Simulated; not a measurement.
# HoRh3B, PBE: a self-consistent calculation at fixed positions

Program: an electronic-structure code (development build), plane waves with its own PAW datasets. The cell matches entry 1511183 of the Crystallography Open Database, at 0.996 times its volume per atom.

## Input

Lengths are in Å, energies in eV and positions fractional. Keys for the starting density, mixing and convergence are left out.

```yaml
crystal:
  lattice:
    - [4.14555065, 0.0, 0.0]
    - [0.0, 4.14555065, 0.0]
    - [0.0, 0.0, 4.14555065]
  atoms:
    - { symbol: Ho, position: [0.0, 0.0, 0.0] }
    - { symbol: Rh, position: [0.0, 0.5, 0.5] }
    - { symbol: Rh, position: [0.5, 0.0, 0.5] }
    - { symbol: Rh, position: [0.5, 0.5, 0.0] }
    - { symbol: B, position: [0.5, 0.5, 0.5] }
  symmetry: { detect: false, time_reversal: true }
kpoints:
  mp_grid: { grid: [4, 4, 4], shift: [0.5, 0.5, 0.5] }
magnetization:
  spin_polarized: true
scf:
  occupations: { method: fermi_dirac }
  lower_state_search: "off"
hamiltonian:
  pseudopotentials: { kind: paw }
  xc: pbe
basis:
  ecutwfc: 420
```

## Result

- Free energy: -30687.3930 eV per cell, -6137.4786 eV per atom (its zero depends on the PAW datasets)
- Energy extrapolated to zero smearing: -30687.3329 eV per cell
- Valence electrons: 75
- k-points at the start of the run: 32
- Spin: collinear
- Total spin moment of the cell: about 4.0 μB

Electrons near each atom are the smooth valence density's integral over a sphere (radii in Å: Ho 1.40, Rh 1.40, B 1.15). The spheres may overlap, only waves up to 11 Å⁻¹ are summed, and the values aren't ionic charges. The spin moments are the program's own, from other spheres that don't overlap.

| Atom | Electrons | Spin moment, μB |
|---|---|---|
| Ho 1 | 18.99 | 3.84 |
| Rh 2 | 16.54 | 0.03 |
| Rh 3 | 16.54 | 0.03 |
| Rh 4 | 16.54 | 0.03 |
| B 5 | 3.53 | 0.00 |

Long-wave Fourier components of the smooth valence density, as its integral over the cell times exp(-iG·r), in electrons:

| h k l | d, Å | Re | Im |
|---|---|---|---|
| 0 0 1 | 4.146 | 1.01 | 0.00 |
| 0 1 0 | 4.146 | 1.01 | 0.00 |
| 1 0 0 | 4.146 | 1.01 | 0.00 |
| 0 1 1 | 2.931 | 4.02 | 0.00 |
| 0 1 -1 | 2.931 | 4.02 | 0.00 |
| 1 0 1 | 2.931 | 4.02 | 0.00 |
| 1 0 -1 | 2.931 | 4.02 | 0.00 |
| 1 1 0 | 2.931 | 4.02 | 0.00 |
| 1 -1 0 | 2.931 | 4.02 | 0.00 |
| 1 1 1 | 2.393 | 35.8 | 0.00 |
| 1 1 -1 | 2.393 | 35.8 | 0.00 |
| 1 -1 1 | 2.393 | 35.8 | 0.00 |
| 1 -1 -1 | 2.393 | 35.8 | 0.00 |
| 0 0 2 | 2.073 | 31.3 | 0.00 |

This state isn't known to be the ground state. An open f shell has many self-consistent states, and a run often ends in a higher one.
